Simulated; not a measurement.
# Mn2In2Ni4, a composed functional: a self-consistent calculation at fixed positions

Program: an electronic-structure code (development build), plane waves with its own PAW datasets. The cell is strained, with displaced atoms. It was generated, and needn't be a real material.

## Input

Lengths are in Å, energies in eV and positions fractional. Keys for the starting density, mixing and convergence are left out.

```yaml
crystal:
  lattice:
    - [-3.076751, -0.000408, 3.076894]
    - [3.071733, -0.0008, 3.071875]
    - [-0.000391, 6.144137, -0.001208]
  atoms:
    - { symbol: Mn, position: [0.972163, 0.018095, 0.487344] }
    - { symbol: Mn, position: [0.525095, 0.501397, 0.989444] }
    - { symbol: In, position: [0.015468, 0.007419, 0.008015] }
    - { symbol: In, position: [0.543725, 0.495524, 0.495679] }
    - { symbol: Ni, position: [0.985674, 0.518595, 0.236619] }
    - { symbol: Ni, position: [0.482316, 0.030296, 0.768552] }
    - { symbol: Ni, position: [0.956708, 0.458297, 0.782922] }
    - { symbol: Ni, position: [0.485157, 0.982207, 0.272773] }
kpoints:
  mp_grid: { grid: [4, 4, 3], shift: [0.0, 0.0, 0.0] }
magnetization:
  spin_polarized: false
scf:
  occupations: { method: fermi_dirac, width: 0.0493 }
  lower_state_search: "off"
hamiltonian:
  pseudopotentials: { kind: paw }
  xc: { exchange: r2scan, correlation: pbe }
basis:
  ecutwfc: 500
```

## Result

- Free energy: -42403.8189 eV per cell, -5300.4774 eV per atom (its zero depends on the PAW datasets)
- Energy extrapolated to zero smearing: -42403.7528 eV per cell
- Valence electrons: 128
- k-points at the start of the run: 26
- Spin: not polarised

Electrons near each atom are the smooth valence density's integral over a sphere (radii in Å: Mn 1.40, In 1.40, Ni 1.38). The spheres may overlap, only waves up to 11 Å⁻¹ are summed, and the values aren't ionic charges.

| Atom | Electrons |
|---|---|
| Mn 1 | 14.33 |
| Mn 2 | 14.43 |
| In 3 | 11.76 |
| In 4 | 11.71 |
| Ni 5 | 17.69 |
| Ni 6 | 17.62 |
| Ni 7 | 17.76 |
| Ni 8 | 17.66 |

Long-wave Fourier components of the smooth valence density, as its integral over the cell times exp(-iG·r), in electrons:

| h k l | d, Å | Re | Im |
|---|---|---|---|
| 0 0 1 | 6.144 | 4.40 | -1.29 |
| 1 0 0 | 4.351 | -0.18 | 8.27 |
| 0 1 0 | 4.344 | 0.19 | -5.49 |
| 1 0 -1 | 3.551 | 1.23 | 0.17 |
| 1 0 1 | 3.551 | -3.21 | -5.08 |
| 0 1 -1 | 3.548 | -19.7 | 1.36 |
| 0 1 1 | 3.546 | -0.26 | -1.29 |
| 1 1 0 | 3.074 | -16.9 | -12.6 |
| 1 -1 0 | 3.074 | -18.7 | -8.11 |
| 0 0 2 | 3.072 | -16.7 | 13.1 |
| 1 1 -1 | 2.750 | -6.34 | -3.45 |
| 1 -1 1 | 2.749 | -0.96 | -3.42 |
| 1 -1 -1 | 2.749 | -4.51 | -3.14 |
| 1 1 1 | 2.749 | 0.18 | -1.29 |

This state isn't known to be the ground state.
